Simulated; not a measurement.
# Co5Gd, r2SCAN: a self-consistent calculation at fixed positions

Program: an electronic-structure code (development build), plane waves with its own PAW datasets. The cell is disordered. It was generated, and needn't be a real material.

## Input

Lengths are in Å, energies in eV and positions fractional. Keys for the starting density, mixing and convergence are left out.

```yaml
crystal:
  lattice:
    - [4.302944, 0.563143, -0.051613]
    - [-0.627308, 4.781587, 0.074753]
    - [0.391268, -0.13063, 4.605773]
  atoms:
    - { symbol: Co, position: [0.948947, 0.529598, 0.560402] }
    - { symbol: Co, position: [0.474733, 0.802272, 0.772991] }
    - { symbol: Co, position: [0.480506, 0.291001, 0.517757] }
    - { symbol: Co, position: [0.337317, 0.771336, 0.278868] }
    - { symbol: Co, position: [0.922809, 0.012562, 0.547769] }
    - { symbol: Gd, position: [0.134212, 0.262199, 0.040461] }
kpoints:
  mp_grid: { grid: [4, 4, 4], shift: [0.5, 0.5, 0.5] }
magnetization:
  spin_polarized: false
scf:
  occupations: { method: cold, width: 0.0125 }
hamiltonian:
  pseudopotentials: { kind: paw }
  xc: r2scan
basis:
  ecutwfc: 500
```

## Result

- Free energy: -34990.5311 eV per cell, -5831.7552 eV per atom (its zero depends on the PAW datasets)
- Energy extrapolated to zero smearing: -34990.5310 eV per cell
- Valence electrons: 103
- k-points at the start of the run: 32
- Spin: not polarised

Electrons near each atom are the smooth valence density's integral over a sphere (radii in Å: Co 1.39, Gd 1.40). The spheres may overlap, only waves up to 11 Å⁻¹ are summed, and the values aren't ionic charges.

| Atom | Electrons |
|---|---|
| Co 1 | 16.83 |
| Co 2 | 16.59 |
| Co 3 | 16.70 |
| Co 4 | 16.68 |
| Co 5 | 16.83 |
| Gd 6 | 15.98 |

Long-wave Fourier components of the smooth valence density, as the integral over the cell of the density times exp(-iG·r), in electrons:

| h k l | d, Å | Re | Im |
|---|---|---|---|
| 0 1 0 | 4.822 | 2.15 | 2.00 |
| 0 0 1 | 4.612 | -29.8 | 8.12 |
| 1 0 0 | 4.330 | -0.72 | -15.2 |
| 0 1 -1 | 3.373 | 3.82 | -1.54 |
| 0 1 1 | 3.294 | 0.81 | 1.40 |
| 1 0 1 | 3.270 | -17.3 | -15.9 |
| 1 1 0 | 3.223 | -0.15 | -11.5 |
| 1 -1 0 | 3.220 | -5.83 | 13.3 |
| 1 0 -1 | 3.054 | 10.6 | -12.6 |
| 1 -1 1 | 2.727 | 0.81 | 20.8 |
| 1 1 1 | 2.687 | -9.65 | -30.5 |
| 1 1 -1 | 2.599 | -10.7 | -10.1 |
| 1 -1 -1 | 2.561 | 5.49 | 13.7 |
| 0 2 0 | 2.411 | -16.2 | 10.7 |

This state isn't known to be the ground state. Spin polarisation was switched off, and a magnetic state may lie much lower.
